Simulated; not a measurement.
# CuKF3, HSE06: a self-consistent calculation at fixed positions

Program: an electronic-structure code (development build), plane waves with its own PAW datasets. The cell is a known structure type with other elements put in, then strained and with its atoms displaced. It was generated, and needn't be a real material.

## Input

Lengths are in Å, energies in eV and positions fractional. Keys for the starting density, mixing and convergence are left out.

```yaml
crystal:
  lattice:
    - [4.162915, -0.027072, -0.00643]
    - [-0.027072, 4.186884, 0.020206]
    - [-0.00643, 0.020206, 4.173899]
  atoms:
    - { symbol: Cu, position: [0.022819, 0.014468, 0.007559] }
    - { symbol: K, position: [0.484625, 0.540654, 0.512276] }
    - { symbol: F, position: [0.511108, 0.000474, 0.984121] }
    - { symbol: F, position: [0.038422, 0.481046, 0.985726] }
    - { symbol: F, position: [0.99141, 0.00519, 0.489583] }
kpoints:
  mp_grid: { grid: [3, 3, 3], shift: [0, 0, 0] }
magnetization:
  spin_polarized: false
scf:
  occupations: { method: cold, width: 0.0522 }
hamiltonian:
  pseudopotentials: { kind: paw }
  xc: hse06
basis:
  ecutwfc: 420
```

## Result

The hybrid ran on the mesh above. Its free energy and density were then corrected to a 4×4×4 mesh, by adding the change that a PBE run showed between the two meshes.

- Free energy: -10588.6678 eV per cell, -2117.7336 eV per atom (its zero depends on the PAW datasets)
- Valence electrons: 49
- k-points at the start of the run: 14
- Spin: not polarised

Electrons near each atom are the smooth valence density's integral over a sphere (radii in Å: Cu 1.40, K 1.40, F 0.96). The spheres may overlap, only waves up to 11 Å⁻¹ are summed, and the values aren't ionic charges.

| Atom | Electrons |
|---|---|
| Cu 1 | 18.45 |
| K 2 | 7.80 |
| F 3 | 6.71 |
| F 4 | 6.68 |
| F 5 | 6.74 |

Long-wave Fourier components of the smooth valence density, as the integral over the cell of the density times exp(-iG·r), in electrons:

| h k l | d, Å | Re | Im |
|---|---|---|---|
| 0 1 0 | 4.186 | 16.3 | -0.82 |
| 0 0 1 | 4.174 | 15.9 | 0.51 |
| 1 0 0 | 4.163 | 15.7 | -3.64 |
| 1 -1 0 | 2.971 | 13.9 | 3.77 |
| 0 1 1 | 2.970 | 13.5 | -4.42 |
| 1 0 -1 | 2.952 | 13.4 | -1.29 |
| 1 0 1 | 2.943 | 13.4 | -4.27 |
| 0 1 -1 | 2.942 | 13.7 | -1.69 |
| 1 1 0 | 2.933 | 13.4 | -2.94 |
| 1 -1 -1 | 2.431 | -4.52 | 1.05 |
| 1 -1 1 | 2.410 | -5.03 | -1.98 |
| 1 1 1 | 2.405 | -5.70 | -3.08 |
| 1 1 -1 | 2.394 | -5.31 | -0.07 |
| 0 2 0 | 2.093 | 27.0 | -3.01 |

This state isn't known to be the ground state.
